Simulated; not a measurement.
# Gd2Ir4, PBEsol +U with spin-orbit coupling: a self-consistent calculation at fixed positions

Program: an electronic-structure code (development build), plane waves with its own PAW datasets. The cell is strained, with displaced atoms. It was generated, and needn't be a real material.

## Input

Lengths are in Å, energies in eV and positions fractional. Keys for the starting density, mixing and convergence are left out.

```yaml
crystal:
  lattice:
    - [-0.125493, 3.765117, 3.780858]
    - [3.711443, -0.079013, 3.734378]
    - [3.728393, 3.735586, -0.095962]
  atoms:
    - { symbol: Gd, position: [0.996826, 0.052446, 0.941478] }
    - { symbol: Gd, position: [0.26843, 0.235868, 0.272082] }
    - { symbol: Ir, position: [0.599635, 0.610682, 0.611906] }
    - { symbol: Ir, position: [0.113161, 0.629196, 0.650441] }
    - { symbol: Ir, position: [0.605744, 0.658646, 0.110708] }
    - { symbol: Ir, position: [0.618902, 0.107107, 0.650873] }
kpoints:
  mp_grid: { grid: [4, 4, 4], shift: [0.0, 0.0, 0.0] }
magnetization:
  noncollinear: true
  spin_orbit: true
scf:
  occupations: { method: fermi_dirac }
hamiltonian:
  pseudopotentials: { kind: paw_fr }
  xc: pbesol
  hubbard:
    projectors: all-electron-ortho-atomic
    sites: [{ species: Ir, l: d, u_eff: 4.32 }]
basis:
  ecutwfc: 420
```

## Result

- Free energy: -65775.0587 eV per cell, -10962.5098 eV per atom (its zero depends on the PAW datasets)
- Energy extrapolated to zero smearing: -65774.6647 eV per cell
- Valence electrons: 104
- k-points at the start of the run: 36
- Spin: spinor wavefunctions, with every site's spin moment under 0.01 μB

Electrons near each atom are the smooth valence density's integral over a sphere (radii in Å: Gd 1.40, Ir 1.40). The spheres may overlap, only waves up to 11 Å⁻¹ are summed, and the values aren't ionic charges.

| Atom | Electrons |
|---|---|
| Gd 1 | 15.95 |
| Gd 2 | 15.91 |
| Ir 3 | 16.29 |
| Ir 4 | 16.21 |
| Ir 5 | 16.22 |
| Ir 6 | 16.28 |

Eigenvalues of the Hubbard occupation matrices (spin and orbital together):

- Ir 3 5d: 0.70 0.70 0.73 0.73 0.79 0.79 0.87 0.87 0.90 0.90
- Ir 4 5d: 0.70 0.70 0.73 0.73 0.82 0.82 0.87 0.87 0.91 0.91
- Ir 5 5d: 0.69 0.69 0.72 0.72 0.82 0.82 0.87 0.87 0.91 0.91
- Ir 6 5d: 0.69 0.69 0.74 0.74 0.81 0.81 0.86 0.86 0.90 0.90

Long-wave Fourier components of the smooth valence density, as its integral over the cell times exp(-iG·r), in electrons:

| h k l | d, Å | Re | Im |
|---|---|---|---|
| 1 0 0 | 4.456 | -8.75 | 2.96 |
| 0 0 1 | 4.410 | -4.54 | 12.9 |
| 0 1 0 | 4.384 | -1.97 | 2.91 |
| 1 1 1 | 4.263 | -7.33 | -0.71 |
| 1 1 0 | 3.803 | -1.11 | -3.20 |
| 1 0 1 | 3.788 | -0.63 | 8.03 |
| 0 1 1 | 3.780 | 1.91 | 1.40 |
| 1 0 -1 | 2.733 | 18.5 | -2.98 |
| 1 -1 0 | 2.715 | 17.7 | 4.63 |
| 0 1 -1 | 2.703 | 17.0 | -2.49 |
| 2 1 1 | 2.666 | 19.2 | -4.45 |
| 1 1 2 | 2.638 | 17.5 | -7.06 |
| 1 2 1 | 2.632 | 18.5 | -10.6 |
| 1 -1 -1 | 2.321 | 15.5 | 21.0 |

A later search on this cell and these settings reached a lower state, so the state above isn't the ground state.
